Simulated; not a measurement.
# Ag2Be4, PBE: a self-consistent calculation at fixed positions

Program: an electronic-structure code (development build), plane waves with its own PAW datasets. The cell matches entry 1509228 of the Crystallography Open Database, at 1.034 times its volume per atom.

## Input

Lengths are in Å, energies in eV and positions fractional. Keys for the starting density, mixing and convergence are left out.

```yaml
crystal:
  lattice:
    - [0.0, 3.178581, 3.178581]
    - [3.178581, 0.0, 3.178581]
    - [3.178581, 3.178581, 0.0]
  atoms:
    - { symbol: Ag, position: [0.0, 0.0, 0.0] }
    - { symbol: Ag, position: [0.25, 0.25, 0.25] }
    - { symbol: Be, position: [0.625, 0.625, 0.625] }
    - { symbol: Be, position: [0.125, 0.625, 0.625] }
    - { symbol: Be, position: [0.625, 0.625, 0.125] }
    - { symbol: Be, position: [0.625, 0.125, 0.625] }
kpoints:
  mp_grid: { grid: [5, 5, 5], shift: [0.0, 0.0, 0.0] }
magnetization:
  spin_polarized: false
scf:
  occupations: { method: cold, width: 0.0509 }
  lower_state_search: "off"
hamiltonian:
  pseudopotentials: { kind: paw }
  xc: pbe
basis:
  ecutwfc: 420
```

## Result

- Free energy: -15551.9622 eV per cell, -2591.9937 eV per atom (its zero depends on the PAW datasets)
- Energy extrapolated to zero smearing: -15551.9621 eV per cell
- Valence electrons: 46
- k-points at the start of the run: 10
- Spin: not polarised

Electrons near each atom are the smooth valence density's integral over a sphere (radii in Å: Ag 1.40, Be 1.31). The spheres may overlap, only waves up to 11 Å⁻¹ are summed, and the values aren't ionic charges.

| Atom | Electrons |
|---|---|
| Ag 1 | 18.35 |
| Ag 2 | 18.35 |
| Be 3 | 2.15 |
| Be 4 | 2.15 |
| Be 5 | 2.15 |
| Be 6 | 2.15 |

Long-wave Fourier components of the smooth valence density, as its integral over the cell times exp(-iG·r), in electrons:

| h k l | d, Å | Re | Im |
|---|---|---|---|
| 0 1 0 | 3.670 | 13.0 | -13.0 |
| 1 0 0 | 3.670 | 13.0 | -13.0 |
| 1 1 1 | 3.670 | 13.0 | 13.0 |
| 0 0 1 | 3.670 | 13.0 | -13.0 |
| 1 1 2 | 2.248 | 19.3 | 0.00 |
| 1 -1 0 | 2.248 | 19.3 | 0.00 |
| 0 1 -1 | 2.248 | 19.3 | 0.00 |
| 1 0 -1 | 2.248 | 19.3 | 0.00 |
| 1 2 1 | 2.248 | 19.3 | 0.00 |
| 2 1 1 | 2.248 | 19.3 | 0.00 |
| 0 1 2 | 1.917 | 7.78 | 7.78 |
| 0 2 1 | 1.917 | 7.78 | 7.78 |
| 1 0 2 | 1.917 | 7.78 | 7.78 |
| 1 2 2 | 1.917 | 7.78 | -7.78 |

This state isn't known to be the ground state.
